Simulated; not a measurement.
# Se4HgIn2, a composed functional: a self-consistent calculation at fixed positions

Program: an electronic-structure code (development build), plane waves with its own PAW datasets. The cell is strained, with displaced atoms. It was generated, and needn't be a real material.

## Input

Lengths are in Å, energies in eV and positions fractional. Keys for the starting density, mixing and convergence are left out.

```yaml
crystal:
  lattice:
    - [0.022521, 5.90352, 0.024062]
    - [5.824574, 0.022521, 0.010239]
    - [2.913067, 2.938391, -6.022738]
  atoms:
    - { symbol: Se, position: [0.396554, 0.405464, 0.666887] }
    - { symbol: Se, position: [0.565017, 0.119888, 0.262905] }
    - { symbol: Se, position: [0.915322, 0.886431, 0.743437] }
    - { symbol: Se, position: [0.145253, 0.623997, 0.264156] }
    - { symbol: Hg, position: [0.989081, 0.978149, 0.036596] }
    - { symbol: In, position: [0.755998, 0.263677, 0.476383] }
    - { symbol: In, position: [0.514854, 0.508628, 0.983047] }
kpoints:
  mp_grid: { grid: [4, 4, 3], shift: [0.5, 0.0, 0.0] }
magnetization:
  spin_polarized: false
scf:
  occupations: { method: cold, width: 0.088 }
  lower_state_search: "off"
hamiltonian:
  pseudopotentials: { kind: paw }
  xc:
    exchange: { pbe: { weight: 1.0, kappa: 1.147, mu: 0.2391 } }
    correlation: lda
basis:
  ecutwfc: 420
```

## Result

- Free energy: -47389.6698 eV per cell, -6769.9528 eV per atom (its zero depends on the PAW datasets)
- Energy extrapolated to zero smearing: -47389.6698 eV per cell
- Valence electrons: 110
- k-points at the start of the run: 24
- Spin: not polarised

Electrons near each atom are the smooth valence density's integral over a sphere (radii in Å: Se 1.40, Hg 1.40, In 1.40). The spheres may overlap, only waves up to 11 Å⁻¹ are summed, and the values aren't ionic charges.

| Atom | Electrons |
|---|---|
| Se 1 | 15.06 |
| Se 2 | 15.10 |
| Se 3 | 15.04 |
| Se 4 | 15.12 |
| Hg 5 | 18.62 |
| In 6 | 11.57 |
| In 7 | 11.45 |

Long-wave Fourier components of the smooth valence density, as the integral over the cell of the density times exp(-iG·r), in electrons:

| h k l | d, Å | Re | Im |
|---|---|---|---|
| 0 0 1 | 6.040 | 6.85 | -6.18 |
| 1 0 0 | 5.321 | 3.41 | 5.75 |
| 1 0 1 | 5.287 | 7.46 | -2.12 |
| 0 1 0 | 5.253 | 4.58 | -5.93 |
| 0 1 1 | 5.239 | 8.98 | 12.0 |
| 1 1 1 | 4.162 | 15.0 | 1.60 |
| 1 -1 0 | 4.130 | 15.9 | -6.14 |
| 1 1 0 | 3.440 | 34.5 | 45.8 |
| 1 -1 -1 | 3.414 | 26.5 | -44.5 |
| 1 1 2 | 3.414 | 34.3 | -44.7 |
| 1 -1 1 | 3.404 | 24.4 | 42.7 |
| 1 0 -1 | 3.339 | 12.2 | -4.14 |
| 0 1 -1 | 3.317 | 12.7 | 16.6 |
| 1 0 2 | 3.314 | -4.19 | 10.5 |

This state isn't known to be the ground state.
